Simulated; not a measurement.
# KSi3Pd, PBEsol with spin-orbit coupling: a self-consistent calculation at fixed positions

Program: an electronic-structure code (development build), plane waves with its own PAW datasets. The cell is a known structure type with other elements put in, at an estimated volume. It was generated, and needn't be a real material.

## Input

Lengths are in Å, energies in eV and positions fractional. Keys for the starting density, mixing and convergence are left out.

```yaml
crystal:
  lattice:
    - [0.0, 4.50582759, 0.0]
    - [4.50582759, 0.0, 0.0]
    - [2.25291429, 2.25291429, -5.7279786]
  atoms:
    - { symbol: K, position: [0.626, 0.626, 0.748] }
    - { symbol: Si, position: [0.752, 0.252, 0.496] }
    - { symbol: Si, position: [0.252, 0.752, 0.496] }
    - { symbol: Pd, position: [0.0, 0.0, 0.0], spin: 1, spin_axis: [0.34372, 0.34372, -0.87391] }
    - { symbol: Si, position: [0.391, 0.391, 0.218] }
kpoints:
  mp_grid: { grid: [4, 4, 3], shift: [0.0, 0.0, 0.5] }
magnetization:
  noncollinear: true
  spin_orbit: true
scf:
  occupations: { method: fermi_dirac, width: 0.0668 }
hamiltonian:
  pseudopotentials: { kind: paw_fr }
  xc: pbesol
basis:
  ecutwfc: 420
```

## Result

- Free energy: -10282.6793 eV per cell, -2056.5359 eV per atom (its zero depends on the PAW datasets)
- Energy extrapolated to zero smearing: -10282.6526 eV per cell
- Valence electrons: 39
- k-points at the start of the run: 26
- Spin: spinor wavefunctions, with every site's spin moment under 0.01 μB

Electrons near each atom are the smooth valence density's integral over a sphere (radii in Å: K 1.40, Si 1.40, Pd 1.40). The spheres may overlap, only waves up to 11 Å⁻¹ are summed, and the values aren't ionic charges.

| Atom | Electrons |
|---|---|
| K 1 | 8.18 |
| Si 2 | 2.90 |
| Si 3 | 2.90 |
| Pd 4 | 16.87 |
| Si 5 | 2.91 |

Long-wave Fourier components of the smooth valence density, as its integral over the cell times exp(-iG·r), in electrons:

| h k l | d, Å | Re | Im |
|---|---|---|---|
| 0 0 1 | 5.728 | 10.8 | 4.54 |
| 0 1 1 | 4.193 | 8.22 | -3.27 |
| 1 0 1 | 4.193 | 8.22 | -3.27 |
| 0 1 0 | 4.193 | 8.22 | 3.27 |
| 1 0 0 | 4.193 | 8.22 | 3.27 |
| 1 -1 0 | 3.186 | 16.3 | 0.00 |
| 1 1 1 | 3.186 | 16.3 | 0.00 |
| 0 1 2 | 2.913 | 15.3 | -2.60 |
| 1 0 2 | 2.913 | 15.3 | -2.60 |
| 0 1 -1 | 2.913 | 15.3 | 2.60 |
| 1 0 -1 | 2.913 | 15.3 | 2.60 |
| 0 0 2 | 2.864 | 7.38 | -0.44 |
| 1 1 2 | 2.784 | 12.5 | 3.90 |
| 1 -1 1 | 2.784 | 12.5 | 3.90 |

This state isn't known to be the ground state.
